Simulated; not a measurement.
# F2S2Pr2, PBE: a self-consistent calculation at fixed positions

Program: an electronic-structure code (development build), plane waves with its own PAW datasets. The cell is strained, with displaced atoms. It was generated, and needn't be a real material.

## Input

Lengths are in Å, energies in eV and positions fractional. Keys for the starting density, mixing and convergence are left out.

```yaml
crystal:
  lattice:
    - [3.925446, -0.133985, 0.017717]
    - [-0.133985, 3.693452, 0.052971]
    - [0.030971, 0.0926, 7.049205]
  atoms:
    - { symbol: F, position: [0.786255, 0.256065, 0.007232] }
    - { symbol: F, position: [0.235229, 0.733493, 0.00931] }
    - { symbol: S, position: [0.328221, 0.270696, 0.672805] }
    - { symbol: S, position: [0.756932, 0.742772, 0.384656] }
    - { symbol: Pr, position: [0.315767, 0.204779, 0.235116] }
    - { symbol: Pr, position: [0.765895, 0.715218, 0.79514] }
kpoints:
  mp_grid: { grid: [5, 5, 3], shift: [0.5, 0.0, 0.0] }
magnetization:
  spin_polarized: false
scf:
  occupations: { method: fermi_dirac }
  lower_state_search: "off"
hamiltonian:
  pseudopotentials: { kind: paw }
  xc: pbe
basis:
  ecutwfc: 420
```

## Result

- Free energy: -17299.7502 eV per cell, -2883.2917 eV per atom (its zero depends on the PAW datasets)
- Energy extrapolated to zero smearing: -17299.2977 eV per cell
- Valence electrons: 52
- k-points at the start of the run: 38
- Spin: not polarised

Electrons near each atom are the smooth valence density's integral over a sphere (radii in Å: F 0.96, S 1.32, Pr 1.40). The spheres may overlap, only waves up to 11 Å⁻¹ are summed, and the values aren't ionic charges.

| Atom | Electrons |
|---|---|
| F 1 | 6.76 |
| F 2 | 6.75 |
| S 3 | 5.50 |
| S 4 | 5.44 |
| Pr 5 | 10.43 |
| Pr 6 | 10.55 |

Long-wave Fourier components of the smooth valence density, as its integral over the cell times exp(-iG·r), in electrons:

| h k l | d, Å | Re | Im |
|---|---|---|---|
| 0 0 1 | 7.047 | 11.0 | 0.11 |
| 1 0 0 | 3.918 | -2.03 | 0.93 |
| 0 1 0 | 3.686 | -1.01 | 0.12 |
| 0 0 2 | 3.523 | -2.55 | 1.82 |
| 1 0 1 | 3.439 | -5.32 | 1.75 |
| 1 0 -1 | 3.409 | 10.1 | -1.66 |
| 0 1 1 | 3.304 | -7.87 | -3.12 |
| 0 1 -1 | 3.229 | 6.21 | 3.50 |
| 1 -1 0 | 2.784 | 2.73 | -4.80 |
| 1 0 2 | 2.634 | -3.24 | 2.74 |
| 1 0 -2 | 2.606 | 10.4 | 0.13 |
| 1 -1 -1 | 2.602 | -9.84 | -0.77 |
| 1 1 0 | 2.595 | -2.62 | 0.89 |
| 0 1 2 | 2.583 | -7.50 | 1.32 |

This state isn't known to be the ground state.
